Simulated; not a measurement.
# Sr4Ge7Cd8, a composed functional: a self-consistent calculation at fixed positions

Program: an electronic-structure code (development build), plane waves with its own PAW datasets. The cell is a crystal's, with a point defect. It was generated, and needn't be a real material.

## Input

Lengths are in Å, energies in eV and positions fractional. Keys for the starting density, mixing and convergence are left out.

```yaml
crystal:
  lattice:
    - [2.419592, 6.848223, 5.860068]
    - [9.382601, -0.119093, 0.256052]
    - [2.152616, 2.156921, -5.607392]
  atoms:
    - { symbol: Sr, position: [0.00697, 0.999872, 0.98468] }
    - { symbol: Sr, position: [0.998517, 0.481816, 0.990257] }
    - { symbol: Sr, position: [0.500796, 0.261037, 0.50282] }
    - { symbol: Sr, position: [0.513383, 0.757296, 0.510137] }
    - { symbol: Ge, position: [0.213033, 0.096192, 0.424048] }
    - { symbol: Ge, position: [0.184846, 0.596189, 0.422609] }
    - { symbol: Ge, position: [0.679614, 0.345031, 0.937236] }
    - { symbol: Ge, position: [0.697559, 0.844849, 0.911401] }
    - { symbol: Ge, position: [0.309444, 0.154099, 0.100252] }
    - { symbol: Ge, position: [0.304873, 0.645652, 0.136245] }
    - { symbol: Ge, position: [0.831005, 0.38564, 0.59755] }
    - { symbol: Cd, position: [0.382329, 0.404064, 0.890988] }
    - { symbol: Cd, position: [0.375757, 0.911957, 0.888247] }
    - { symbol: Cd, position: [0.870576, 0.18796, 0.362273] }
    - { symbol: Cd, position: [0.866455, 0.687056, 0.37711] }
    - { symbol: Cd, position: [0.122912, 0.294201, 0.605251] }
    - { symbol: Cd, position: [0.099495, 0.824284, 0.61605] }
    - { symbol: Cd, position: [0.636104, 0.072102, 0.108565] }
    - { symbol: Cd, position: [0.640624, 0.561099, 0.116805] }
kpoints:
  mp_grid: { grid: [2, 2, 3], shift: [0.5, 0.0, 0.5] }
magnetization:
  spin_polarized: false
scf:
  occupations: { method: fermi_dirac }
  lower_state_search: "off"
hamiltonian:
  pseudopotentials: { kind: paw }
  xc: { exchange: { pbe: 0.64, b88: 0.36 }, correlation: lyp }
basis:
  ecutwfc: 420
```

## Result

- Free energy: -110351.1971 eV per cell, -5807.9577 eV per atom (its zero depends on the PAW datasets)
- Energy extrapolated to zero smearing: -110351.0791 eV per cell
- Valence electrons: 298
- k-points at the start of the run: 6
- Spin: not polarised

Electrons near each atom are the smooth valence density's integral over a sphere (radii in Å: Sr 1.40, Ge 1.40, Cd 1.40). The spheres may overlap, only waves up to 11 Å⁻¹ are summed, and the values aren't ionic charges.

| Atom | Electrons |
|---|---|
| Sr 1 | 8.00 |
| Sr 2 | 8.02 |
| Sr 3 | 8.00 |
| Sr 4 | 8.00 |
| Ge 5 | 13.05 |
| Ge 6 | 12.98 |
| Ge 7 | 13.06 |
| Ge 8 | 12.85 |
| Ge 9 | 12.99 |
| Ge 10 | 12.95 |
| Ge 11 | 12.95 |
| Cd 12 | 18.86 |
| Cd 13 | 18.76 |
| Cd 14 | 18.85 |
| Cd 15 | 18.76 |
| Cd 16 | 18.89 |
| Cd 17 | 18.72 |
| Cd 18 | 18.81 |
| Cd 19 | 18.82 |

Long-wave Fourier components of the smooth valence density, as its integral over the cell times exp(-iG·r), in electrons:

| h k l | d, Å | Re | Im |
|---|---|---|---|
| 1 0 0 | 8.503 | -1.75 | -6.88 |
| 0 1 0 | 8.331 | -7.45 | -13.3 |
| 1 1 0 | 7.435 | 0.84 | -12.0 |
| 0 1 1 | 5.926 | 9.97 | 3.10 |
| 0 0 1 | 5.738 | 10.7 | -11.4 |
| 1 0 -1 | 5.694 | -93.3 | 15.3 |
| 1 -1 0 | 5.104 | -5.17 | -10.6 |
| 1 -1 -1 | 5.058 | 0.75 | 2.07 |
| 1 1 1 | 4.687 | 7.70 | 9.17 |
| 2 1 0 | 4.497 | 10.7 | -0.82 |
| 1 2 0 | 4.421 | -23.5 | -8.94 |
| 1 1 -1 | 4.411 | -5.26 | 11.7 |
| 2 0 0 | 4.251 | -33.1 | -4.95 |
| 0 2 1 | 4.249 | -42.0 | 10.8 |

This state isn't known to be the ground state.
